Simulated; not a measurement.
# Al3Y3Ge2Co, PBE: a self-consistent calculation at fixed positions

Program: an electronic-structure code (development build), plane waves with its own PAW datasets. The cell is a known structure type with other elements put in, then strained and with its atoms displaced. It was generated, and needn't be a real material.

## Input

Lengths are in Å, energies in eV and positions fractional. Keys for the starting density, mixing and convergence are left out.

```yaml
crystal:
  lattice:
    - [3.51991, 5.849962, 0.031309]
    - [-3.469726, 5.820988, -0.010391]
    - [0.024946, 0.007225, 4.145713]
  atoms:
    - { symbol: Al, position: [0.211192, 0.783514, 0.488243] }
    - { symbol: Al, position: [0.775354, 0.01331, 0.495103] }
    - { symbol: Al, position: [0.981954, 0.228961, 0.502491] }
    - { symbol: "Y", position: [0.583858, 0.405458, 0.999167] }
    - { symbol: "Y", position: [0.396534, 0.000752, 0.028482] }
    - { symbol: "Y", position: [0.994318, 0.613549, 0.996842] }
    - { symbol: Ge, position: [0.352499, 0.316807, 0.513919] }
    - { symbol: Ge, position: [0.655926, 0.658108, 0.509507] }
    - { symbol: Co, position: [0.00762, 0.984469, 0.005568] }
kpoints:
  mp_grid: { grid: [3, 3, 4], shift: [0.0, 0.0, 0.5] }
magnetization:
  spin_polarized: false
scf:
  occupations: { method: fermi_dirac }
  lower_state_search: "off"
hamiltonian:
  pseudopotentials: { kind: paw }
  xc: pbe
basis:
  ecutwfc: 420
```

## Result

- Free energy: -26880.7174 eV per cell, -2986.7464 eV per atom (its zero depends on the PAW datasets)
- Energy extrapolated to zero smearing: -26880.6413 eV per cell
- Valence electrons: 87
- k-points at the start of the run: 18
- Spin: not polarised

Electrons near each atom are the smooth valence density's integral over a sphere (radii in Å: Al 1.40, Y 1.40, Ge 1.40, Co 1.39). The spheres may overlap, only waves up to 11 Å⁻¹ are summed, and the values aren't ionic charges.

| Atom | Electrons |
|---|---|
| Al 1 | 2.30 |
| Al 2 | 2.33 |
| Al 3 | 2.25 |
| Y 4 | 9.01 |
| Y 5 | 9.00 |
| Y 6 | 9.04 |
| Ge 7 | 13.17 |
| Ge 8 | 13.14 |
| Co 9 | 16.94 |

Long-wave Fourier components of the smooth valence density, as its integral over the cell times exp(-iG·r), in electrons:

| h k l | d, Å | Re | Im |
|---|---|---|---|
| 1 0 0 | 6.018 | -1.86 | -0.68 |
| 0 1 0 | 5.974 | 1.24 | 1.18 |
| 1 1 0 | 5.835 | 2.60 | 1.09 |
| 0 0 1 | 4.146 | 9.43 | -0.06 |
| 1 -1 0 | 3.494 | 26.9 | -16.4 |
| 1 0 1 | 3.433 | 19.9 | -1.88 |
| 0 1 -1 | 3.419 | 18.2 | 5.17 |
| 2 1 0 | 3.411 | 25.3 | 11.5 |
| 1 0 -1 | 3.395 | 20.9 | -1.02 |
| 0 1 1 | 3.392 | 18.9 | 0.28 |
| 1 2 0 | 3.387 | 25.1 | -7.23 |
| 1 1 1 | 3.385 | 17.0 | 1.32 |
| 1 1 -1 | 3.374 | 18.7 | 2.16 |
| 2 0 0 | 3.009 | 15.0 | 0.03 |

This state isn't known to be the ground state.
